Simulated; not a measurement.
# Cs2La2Cd2S5, r2SCAN: a self-consistent calculation at fixed positions

Program: an electronic-structure code (development build), plane waves with its own PAW datasets. The cell is a crystal's, with a point defect. It was generated, and needn't be a real material.

## Input

Lengths are in Å, energies in eV and positions fractional. Keys for the starting density, mixing and convergence are left out.

```yaml
crystal:
  lattice:
    - [4.32438, -0.016009, -0.043158]
    - [2.191008, -7.769738, -0.066922]
    - [0.113197, -0.066068, -11.194011]
  atoms:
    - { symbol: Cs, position: [0.778197, 0.509453, 0.741465] }
    - { symbol: Cs, position: [0.237898, 0.466496, 0.261619] }
    - { symbol: La, position: [0.996567, 0.986597, 0.485457] }
    - { symbol: La, position: [0.950276, 0.031661, 0.994587] }
    - { symbol: Cd, position: [0.47735, 0.064021, 0.765514] }
    - { symbol: Cd, position: [0.584031, 0.916175, 0.247804] }
    - { symbol: S, position: [0.036826, 0.847117, 0.721576] }
    - { symbol: S, position: [0.401327, 0.227965, 0.547532] }
    - { symbol: S, position: [0.629793, 0.77432, 0.082983] }
    - { symbol: S, position: [0.639605, 0.792495, 0.44632] }
    - { symbol: S, position: [0.352317, 0.249533, 0.931247] }
kpoints:
  mp_grid: { grid: [4, 3, 2], shift: [0.5, 0.5, 0.0] }
magnetization:
  spin_polarized: false
scf:
  occupations: { method: fermi_dirac }
  lower_state_search: "off"
hamiltonian:
  pseudopotentials: { kind: paw }
  xc: r2scan
basis:
  ecutwfc: 500
```

## Result

- Free energy: -44981.1986 eV per cell, -4089.1999 eV per atom (its zero depends on the PAW datasets)
- Energy extrapolated to zero smearing: -44981.1837 eV per cell
- Valence electrons: 110
- k-points at the start of the run: 12
- Spin: not polarised

Electrons near each atom are the smooth valence density's integral over a sphere (radii in Å: Cs 1.40, La 1.40, Cd 1.40, S 1.32). The spheres may overlap, only waves up to 11 Å⁻¹ are summed, and the values aren't ionic charges.

| Atom | Electrons |
|---|---|
| Cs 1 | 6.69 |
| Cs 2 | 6.67 |
| La 3 | 8.25 |
| La 4 | 8.11 |
| Cd 5 | 18.76 |
| Cd 6 | 19.04 |
| S 7 | 5.28 |
| S 8 | 5.29 |
| S 9 | 5.49 |
| S 10 | 5.51 |
| S 11 | 5.42 |

Long-wave Fourier components of the smooth valence density, as its integral over the cell times exp(-iG·r), in electrons:

| h k l | d, Å | Re | Im |
|---|---|---|---|
| 0 0 1 | 11.192 | -0.69 | 4.27 |
| 0 1 0 | 7.761 | 42.8 | 4.22 |
| 0 1 1 | 6.413 | 18.8 | -1.18 |
| 0 1 -1 | 6.343 | -17.3 | -5.82 |
| 0 0 2 | 5.596 | -22.7 | 3.03 |
| 0 1 2 | 4.564 | -1.53 | -3.22 |
| 0 1 -2 | 4.514 | -11.3 | -9.00 |
| 1 1 0 | 4.173 | -31.9 | 9.68 |
| 1 0 0 | 4.157 | -23.6 | 7.36 |
| 1 1 1 | 3.939 | -2.68 | 2.88 |
| 1 0 1 | 3.918 | 4.40 | 2.93 |
| 1 1 -1 | 3.881 | -0.81 | -5.02 |
| 0 2 0 | 3.881 | 22.3 | 7.73 |
| 1 0 -1 | 3.877 | -7.94 | -1.38 |

This state isn't known to be the ground state.
